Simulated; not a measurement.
# Ge4Cd4Tb2, r2SCAN: a self-consistent calculation at fixed positions

Program: an electronic-structure code (development build), plane waves with its own PAW datasets. The cell is a known structure type with other elements put in, at an estimated volume. It was generated, and needn't be a real material.

## Input

Lengths are in Å, energies in eV and positions fractional. Keys for the starting density, mixing and convergence are left out.

```yaml
crystal:
  lattice:
    - [4.45087501, 4.45087501, 0.0]
    - [6.67631301, 2.22543801, -5.55548811]
    - [2.22543801, 6.67631301, -5.55548811]
  atoms:
    - { symbol: Ge, position: [0.26, 0.12, 0.12], spin: 0.0 }
    - { symbol: Ge, position: [0.76, 0.62, 0.62], spin: 0.0 }
    - { symbol: Ge, position: [0.24, 0.38, 0.38], spin: 0.0 }
    - { symbol: Ge, position: [0.74, 0.88, 0.88], spin: 0.0 }
    - { symbol: Cd, position: [0.25, 0.0, 0.5], spin: 0.0 }
    - { symbol: Cd, position: [0.75, 0.5, 0.0], spin: 0.0 }
    - { symbol: Cd, position: [0.25, 0.5, 0.0], spin: 0.0 }
    - { symbol: Cd, position: [0.75, 0.0, 0.5], spin: 0.0 }
    - { symbol: Tb, position: [0.0, 0.0, 0.0], spin: 6.0 }
    - { symbol: Tb, position: [0.5, 0.5, 0.5], spin: 6.0 }
kpoints:
  mp_grid: { grid: [4, 4, 4], shift: [0.0, 0.0, 0.0] }
magnetization:
  spin_polarized: true
scf:
  occupations: { method: gaussian, width: 0.2763 }
hamiltonian:
  pseudopotentials: { kind: paw }
  xc: r2scan
basis:
  ecutwfc: 500
```

## Result

- Free energy: -70200.0059 eV per cell, -7020.0006 eV per atom (its zero depends on the PAW datasets)
- Energy extrapolated to zero smearing: -70199.8724 eV per cell
- Valence electrons: 174
- k-points at the start of the run: 36 (the crystal's symmetry wasn't imposed)
- Spin: collinear
- Total spin moment of the cell: about 11.8 μB

Electrons near each atom are the smooth valence density's integral over a sphere (radii in Å: Ge 1.40, Cd 1.40, Tb 1.40). The spheres may overlap, only waves up to 11 Å⁻¹ are summed, and the values aren't ionic charges. The spin moments are the program's own, from other spheres that don't overlap.

| Atom | Electrons | Spin moment, μB |
|---|---|---|
| Ge 1 | 13.07 | 0.00 |
| Ge 2 | 13.07 | 0.00 |
| Ge 3 | 13.07 | 0.00 |
| Ge 4 | 13.07 | 0.00 |
| Cd 5 | 18.91 | 0.00 |
| Cd 6 | 18.91 | 0.00 |
| Cd 7 | 18.91 | 0.00 |
| Cd 8 | 18.91 | 0.00 |
| Tb 9 | 16.61 | 5.80 |
| Tb 10 | 16.61 | 5.80 |

Long-wave Fourier components of the smooth valence density, as its integral over the cell times exp(-iG·r), in electrons:

| h k l | d, Å | Re | Im |
|---|---|---|---|
| 0 1 1 | 5.556 | -35.3 | 0.00 |
| 1 1 2 | 4.132 | -4.95 | 0.00 |
| 1 2 1 | 4.132 | -4.94 | 0.00 |
| 1 0 1 | 4.132 | -4.94 | 0.00 |
| 1 1 0 | 4.132 | -4.95 | 0.00 |
| 2 2 2 | 3.147 | 8.02 | 0.00 |
| 0 1 -1 | 3.147 | 8.02 | 0.00 |
| 1 2 3 | 2.847 | 46.2 | 0.00 |
| 1 3 2 | 2.847 | 46.2 | 0.00 |
| 1 0 -1 | 2.847 | 46.2 | 0.00 |
| 1 -1 0 | 2.847 | 46.2 | 0.00 |
| 0 2 2 | 2.778 | 35.7 | 0.00 |
| 2 3 3 | 2.738 | 74.1 | 0.00 |
| 0 0 2 | 2.738 | 74.1 | 0.00 |

This state isn't known to be the ground state. An open f shell has many self-consistent states, and a run often ends in a higher one.
